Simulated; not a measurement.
# NpSn3, PBE: a self-consistent calculation at fixed positions

Program: an electronic-structure code (development build), plane waves with its own PAW datasets. The cell matches entry 1522518 of the Crystallography Open Database, at 1.001 times its volume per atom.

## Input

Lengths are in Å, energies in eV and positions fractional. Keys for the starting density, mixing and convergence are left out.

```yaml
crystal:
  lattice:
    - [4.628412, 0.0, 0.0]
    - [0.0, 4.628412, 0.0]
    - [0.0, 0.0, 4.628412]
  atoms:
    - { symbol: Np, position: [0.0, 0.0, 0.0] }
    - { symbol: Sn, position: [0.0, 0.5, 0.5] }
    - { symbol: Sn, position: [0.5, 0.0, 0.5] }
    - { symbol: Sn, position: [0.5, 0.5, 0.0] }
kpoints:
  mp_grid: { grid: [4, 4, 4], shift: [0.5, 0.5, 0.5] }
magnetization:
  spin_polarized: false
scf:
  occupations: { method: fermi_dirac }
  lower_state_search: "off"
hamiltonian:
  pseudopotentials: { kind: paw }
  xc: pbe
basis:
  ecutwfc: 420
```

## Result

- Free energy: -32637.2558 eV per cell, -8159.3140 eV per atom (its zero depends on the PAW datasets)
- Energy extrapolated to zero smearing: -32637.0683 eV per cell
- Valence electrons: 57
- k-points at the start of the run: 4
- Spin: not polarised

Electrons near each atom are the smooth valence density's integral over a sphere (radii in Å: Np 1.40, Sn 1.40). The spheres may overlap, only waves up to 11 Å⁻¹ are summed, and the values aren't ionic charges.

| Atom | Electrons |
|---|---|
| Np 1 | 12.07 |
| Sn 2 | 12.28 |
| Sn 3 | 12.28 |
| Sn 4 | 12.28 |

Long-wave Fourier components of the smooth valence density, as the integral over the cell of the density times exp(-iG·r), in electrons:

| h k l | d, Å | Re | Im |
|---|---|---|---|
| 0 0 1 | 4.628 | -0.57 | 0.00 |
| 0 1 0 | 4.628 | -0.57 | 0.00 |
| 1 0 0 | 4.628 | -0.57 | 0.00 |
| 0 1 1 | 3.273 | -1.55 | 0.00 |
| 0 1 -1 | 3.273 | -1.55 | 0.00 |
| 1 0 1 | 3.273 | -1.55 | 0.00 |
| 1 0 -1 | 3.273 | -1.55 | 0.00 |
| 1 1 0 | 3.273 | -1.55 | 0.00 |
| 1 -1 0 | 3.273 | -1.55 | 0.00 |
| 1 1 1 | 2.672 | 27.3 | 0.00 |
| 1 1 -1 | 2.672 | 27.3 | 0.00 |
| 1 -1 1 | 2.672 | 27.3 | 0.00 |
| 1 -1 -1 | 2.672 | 27.3 | 0.00 |
| 0 0 2 | 2.314 | 22.8 | 0.00 |

This state isn't known to be the ground state.
